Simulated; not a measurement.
# SiTmRh3, PBE0: a self-consistent calculation at fixed positions

Program: an electronic-structure code (development build), plane waves with its own PAW datasets. The cell is a known structure type with other elements put in, at an estimated volume. It was generated, and needn't be a real material.

## Input

Lengths are in Å, energies in eV and positions fractional. Keys for the starting density, mixing and convergence are left out.

```yaml
crystal:
  lattice:
    - [4.28837551, 0.0, 0.0]
    - [0.0, 4.28837551, 0.0]
    - [0.0, 0.0, 4.28837551]
  atoms:
    - { symbol: Si, position: [0.5, 0.5, 0.5], spin: 0.0 }
    - { symbol: Tm, position: [0.0, 0.0, 0.0], spin: 1.4 }
    - { symbol: Rh, position: [0.0, 0.5, 0.5], spin: 0.7 }
    - { symbol: Rh, position: [0.5, 0.0, 0.5], spin: 0.7 }
    - { symbol: Rh, position: [0.5, 0.5, 0.0], spin: 0.7 }
  symmetry: { detect: false, time_reversal: true }
kpoints:
  mp_grid: { grid: [3, 3, 3], shift: [0, 0, 0] }
magnetization:
  spin_polarized: true
scf:
  occupations: { method: fermi_dirac }
hamiltonian:
  pseudopotentials: { kind: paw }
  xc: pbe0
basis:
  ecutwfc: 420
```

## Result

The hybrid ran on the mesh above. Its free energy and density were then corrected to a 4×4×4 mesh, by adding the change that a PBE run showed between the two meshes.

- Free energy: -32761.6001 eV per cell, -6552.3200 eV per atom (its zero depends on the PAW datasets)
- Valence electrons: 78
- k-points at the start of the run: 14
- Spin: collinear
- Total spin moment of the cell: about 2.1 μB

Electrons near each atom are the smooth valence density's integral over a sphere (radii in Å: Si 1.40, Tm 1.40, Rh 1.40). The spheres may overlap, only waves up to 11 Å⁻¹ are summed, and the values aren't ionic charges. The spin moments are the program's own, from other spheres that don't overlap.

| Atom | Electrons | Spin moment, μB |
|---|---|---|
| Si 1 | 5.81 | 0.00 |
| Tm 2 | 20.63 | 2.00 |
| Rh 3 | 16.70 | 0.05 |
| Rh 4 | 16.71 | 0.09 |
| Rh 5 | 16.71 | -0.06 |

Long-wave Fourier components of the smooth valence density, as its integral over the cell times exp(-iG·r), in electrons:

| h k l | d, Å | Re | Im |
|---|---|---|---|
| 0 0 1 | 4.288 | 2.80 | 0.00 |
| 0 1 0 | 4.288 | 2.78 | 0.00 |
| 1 0 0 | 4.288 | 2.78 | 0.00 |
| 0 1 1 | 3.032 | 5.83 | 0.00 |
| 0 1 -1 | 3.032 | 5.82 | 0.00 |
| 1 0 1 | 3.032 | 5.83 | 0.00 |
| 1 0 -1 | 3.032 | 5.83 | 0.00 |
| 1 1 0 | 3.032 | 5.83 | 0.00 |
| 1 -1 0 | 3.032 | 5.83 | 0.00 |
| 1 1 1 | 2.476 | 39.8 | 0.00 |
| 1 1 -1 | 2.476 | 39.8 | 0.00 |
| 1 -1 1 | 2.476 | 39.8 | 0.00 |
| 1 -1 -1 | 2.476 | 39.8 | 0.00 |
| 0 0 2 | 2.144 | 34.5 | 0.00 |

This state isn't known to be the ground state. A hybrid can settle in a wrong state on a partly filled d or f shell, so these values are doubtful.
